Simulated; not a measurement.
# La6I6Ru2, r2SCAN: a self-consistent calculation at fixed positions

Program: an electronic-structure code (development build), plane waves with its own PAW datasets. The cell is strained, with displaced atoms. It was generated, and needn't be a real material.

## Input

Lengths are in Å, energies in eV and positions fractional. Keys for the starting density, mixing and convergence are left out.

```yaml
crystal:
  lattice:
    - [9.60747791, 0.18255651, -0.04353155]
    - [0.08493577, 4.50635781, -0.00623543]
    - [-0.82467046, -0.03245865, 13.07994323]
  atoms:
    - { symbol: La, position: [0.09405616, 0.23962528, 0.8919078] }
    - { symbol: La, position: [0.90131803, 0.7523341, 0.10345131] }
    - { symbol: La, position: [0.12381494, 0.2380551, 0.32992818] }
    - { symbol: La, position: [0.87792823, 0.75629541, 0.66578203] }
    - { symbol: La, position: [0.31899568, 0.73473999, 0.12029378] }
    - { symbol: La, position: [0.67796928, 0.24676816, 0.87938401] }
    - { symbol: I, position: [0.39032045, 0.75395606, 0.86372894] }
    - { symbol: I, position: [0.61504043, 0.24132432, 0.133158] }
    - { symbol: I, position: [0.37690039, 0.74757813, 0.38126824] }
    - { symbol: I, position: [0.62425103, 0.23827503, 0.61341746] }
    - { symbol: I, position: [0.14031235, 0.27680931, 0.6143237] }
    - { symbol: I, position: [0.85744512, 0.74898575, 0.37819475] }
    - { symbol: Ru, position: [0.11341489, 0.25203272, 0.12182282] }
    - { symbol: Ru, position: [0.88466335, 0.76725287, 0.87376217] }
kpoints:
  mp_grid: { grid: [2, 4, 2], shift: [0.0, 0.5, 0.5] }
magnetization:
  spin_polarized: false
scf:
  occupations: { method: fermi_dirac }
  lower_state_search: "off"
hamiltonian:
  pseudopotentials: { kind: paw }
  xc: r2scan
basis:
  ecutwfc: 500
```

## Result

- Free energy: -94555.1589 eV per cell, -6753.9399 eV per atom (its zero depends on the PAW datasets)
- Energy extrapolated to zero smearing: -94555.1041 eV per cell
- Valence electrons: 200
- k-points at the start of the run: 8
- Spin: not polarised

Electrons near each atom are the smooth valence density's integral over a sphere (radii in Å: La 1.40, I 1.40, Ru 1.40). The spheres may overlap, only waves up to 11 Å⁻¹ are summed, and the values aren't ionic charges.

| Atom | Electrons |
|---|---|
| La 1 | 8.18 |
| La 2 | 8.18 |
| La 3 | 8.19 |
| La 4 | 8.19 |
| La 5 | 8.15 |
| La 6 | 8.16 |
| I 7 | 15.13 |
| I 8 | 15.13 |
| I 9 | 15.12 |
| I 10 | 15.11 |
| I 11 | 15.11 |
| I 12 | 15.10 |
| Ru 13 | 15.21 |
| Ru 14 | 15.22 |

Long-wave Fourier components of the smooth valence density, as its integral over the cell times exp(-iG·r), in electrons:

| h k l | d, Å | Re | Im |
|---|---|---|---|
| 0 0 1 | 13.076 | 16.2 | -0.34 |
| 1 0 0 | 9.581 | 17.6 | 0.86 |
| 1 0 -1 | 7.989 | 15.4 | 0.43 |
| 1 0 1 | 7.492 | -10.4 | 0.32 |
| 0 0 2 | 6.538 | -1.02 | 0.06 |
| 1 0 -2 | 5.578 | -2.34 | 0.71 |
| 1 0 2 | 5.239 | 0.62 | -0.71 |
| 2 0 0 | 4.790 | -0.92 | -0.21 |
| 2 0 -1 | 4.599 | 5.59 | -1.04 |
| 0 1 0 | 4.504 | 1.56 | 0.16 |
| 2 0 1 | 4.403 | 6.86 | 1.45 |
| 0 0 3 | 4.359 | -8.93 | 0.79 |
| 0 1 -1 | 4.262 | -0.56 | -0.68 |
| 0 1 1 | 4.255 | 5.22 | 0.71 |

This state isn't known to be the ground state.
